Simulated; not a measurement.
# Dy2Cl2O4H4, r2SCAN: a self-consistent calculation at fixed positions

Program: an electronic-structure code (development build), plane waves with its own PAW datasets. The cell matches entry 4315694 of the Crystallography Open Database, at 1.004 times its volume per atom.

## Input

Lengths are in Å, energies in eV and positions fractional. Keys for the starting density, mixing and convergence are left out.

```yaml
crystal:
  lattice:
    - [6.208958, 0.0, 0.0]
    - [0.0, 3.654625, 0.0]
    - [-2.052638, 0.0, 6.306872]
  atoms:
    - { symbol: Dy, position: [0.28985, 0.25, 0.1169] }
    - { symbol: Dy, position: [0.71015, 0.75, 0.8831] }
    - { symbol: Cl, position: [0.2365, 0.75, 0.4321] }
    - { symbol: Cl, position: [0.7635, 0.25, 0.5679] }
    - { symbol: O, position: [0.1015, 0.75, 0.9096] }
    - { symbol: O, position: [0.8985, 0.25, 0.0904] }
    - { symbol: H, position: [0.1228, 0.75, 0.769] }
    - { symbol: H, position: [0.8772, 0.25, 0.231] }
    - { symbol: O, position: [0.5529, 0.75, 0.1632] }
    - { symbol: O, position: [0.4471, 0.25, 0.8368] }
    - { symbol: H, position: [0.6681, 0.75, 0.3032] }
    - { symbol: H, position: [0.3319, 0.25, 0.6968] }
kpoints:
  mp_grid: { grid: [3, 5, 3], shift: [0.0, 0.0, 0.0] }
magnetization:
  spin_polarized: false
scf:
  occupations: { method: fermi_dirac, width: 0.0473 }
  lower_state_search: standard
hamiltonian:
  pseudopotentials: { kind: paw }
  xc: r2scan
basis:
  ecutwfc: 500
```

## Result

- Free energy: -25747.5030 eV per cell, -2145.6252 eV per atom (its zero depends on the PAW datasets)
- Energy extrapolated to zero smearing: -25747.3895 eV per cell
- Valence electrons: 82
- k-points at the start of the run: 15
- Spin: not polarised

Electrons near each atom are the smooth valence density's integral over a sphere (radii in Å: Dy 1.40, Cl 1.28, O 0.95, H 0.66). The spheres may overlap, only waves up to 11 Å⁻¹ are summed, and the values aren't ionic charges.

| Atom | Electrons |
|---|---|
| Dy 1 | 17.72 |
| Dy 2 | 17.72 |
| Cl 3 | 6.26 |
| Cl 4 | 6.26 |
| O 5 | 5.89 |
| O 6 | 5.89 |
| H 7 | 1.01 |
| H 8 | 1.01 |
| O 9 | 5.89 |
| O 10 | 5.89 |
| H 11 | 1.01 |
| H 12 | 1.01 |

Long-wave Fourier components of the smooth valence density, as its integral over the cell times exp(-iG·r), in electrons:

| h k l | d, Å | Re | Im |
|---|---|---|---|
| 0 0 1 | 6.307 | 30.0 | 0.00 |
| 1 0 0 | 5.904 | -8.70 | 0.00 |
| 1 0 -1 | 5.184 | 12.7 | 0.00 |
| 1 0 1 | 3.768 | -18.4 | 0.00 |
| 1 0 -2 | 3.227 | 18.7 | 0.00 |
| 0 1 1 | 3.162 | -11.3 | 0.00 |
| 0 1 -1 | 3.162 | 11.3 | 0.00 |
| 0 0 2 | 3.153 | 5.43 | 0.00 |
| 1 1 0 | 3.107 | -15.1 | 0.00 |
| 1 -1 0 | 3.107 | 15.1 | 0.00 |
| 2 0 -1 | 3.062 | -11.6 | 0.00 |
| 1 1 -1 | 2.987 | -12.9 | 0.00 |
| 1 -1 -1 | 2.987 | 12.9 | 0.00 |
| 2 0 0 | 2.952 | -19.3 | 0.00 |

This state isn't known to be the ground state.
